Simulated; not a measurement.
# Se4SnCdCu2, PBEsol +U: a self-consistent calculation at fixed positions

Program: an electronic-structure code (development build), plane waves with its own PAW datasets. The cell is strained, with displaced atoms. It was generated, and needn't be a real material.

## Input

Lengths are in Å, energies in eV and positions fractional. Keys for the starting density, mixing and convergence are left out.

```yaml
crystal:
  lattice:
    - [-0.06184, 6.067656, 0.131723]
    - [5.964535, -0.06184, 0.069654]
    - [2.883266, 2.87416, -5.679241]
  atoms:
    - { symbol: Se, position: [0.404865, 0.403998, 0.721432] }
    - { symbol: Se, position: [0.605107, 0.124958, 0.267117] }
    - { symbol: Se, position: [0.880725, 0.867319, 0.727489] }
    - { symbol: Se, position: [0.131001, 0.5981, 0.275714] }
    - { symbol: Sn, position: [0.495458, 0.497521, 0.001691] }
    - { symbol: Cd, position: [0.995309, 0.000638, 0.00229] }
    - { symbol: Cu, position: [0.753807, 0.261058, 0.496017] }
    - { symbol: Cu, position: [0.250188, 0.753445, 0.500181] }
kpoints:
  mp_grid: { grid: [4, 4, 3], shift: [0.0, 0.0, 0.0] }
magnetization:
  spin_polarized: true
scf:
  occupations: { method: fermi_dirac }
hamiltonian:
  pseudopotentials: { kind: paw }
  xc: pbesol
  hubbard:
    projectors: all-electron-ortho-atomic
    sites: [{ species: Cu, l: d, u: 2.48, j: 0.62 }]
    double_counting: amf
basis:
  ecutwfc: 420
```

## Result

- Free energy: -49010.3983 eV per cell, -6126.2998 eV per atom (its zero depends on the PAW datasets)
- Energy extrapolated to zero smearing: -49010.3880 eV per cell
- Valence electrons: 136
- k-points at the start of the run: 26
- Spin: collinear, with every site's spin moment under 0.01 μB

Electrons near each atom are the smooth valence density's integral over a sphere (radii in Å: Se 1.40, Sn 1.40, Cd 1.40, Cu 1.40). The spheres may overlap, only waves up to 11 Å⁻¹ are summed, and the values aren't ionic charges.

| Atom | Electrons |
|---|---|
| Se 1 | 15.08 |
| Se 2 | 15.05 |
| Se 3 | 15.02 |
| Se 4 | 15.05 |
| Sn 5 | 12.32 |
| Cd 6 | 18.64 |
| Cu 7 | 18.42 |
| Cu 8 | 18.49 |

Long-wave Fourier components of the smooth valence density, as its integral over the cell times exp(-iG·r), in electrons:

| h k l | d, Å | Re | Im |
|---|---|---|---|
| 0 0 1 | 5.774 | -14.1 | -0.89 |
| 1 0 0 | 5.468 | 3.50 | 0.17 |
| 0 1 0 | 5.351 | 1.51 | 0.41 |
| 1 0 1 | 5.272 | 3.03 | 1.21 |
| 0 1 1 | 5.247 | 3.55 | -1.25 |
| 1 -1 0 | 4.297 | -6.33 | -0.54 |
| 1 1 1 | 4.206 | -6.32 | 2.34 |
| 1 1 0 | 3.480 | 55.7 | 45.4 |
| 1 -1 -1 | 3.471 | 51.9 | -45.0 |
| 1 -1 1 | 3.424 | 55.5 | 47.7 |
| 1 1 2 | 3.325 | 53.4 | -46.4 |
| 1 0 -1 | 3.317 | 7.78 | 0.66 |
| 0 1 -1 | 3.270 | 11.4 | 0.12 |
| 0 1 2 | 3.199 | 7.68 | -0.90 |

This state isn't known to be the ground state.
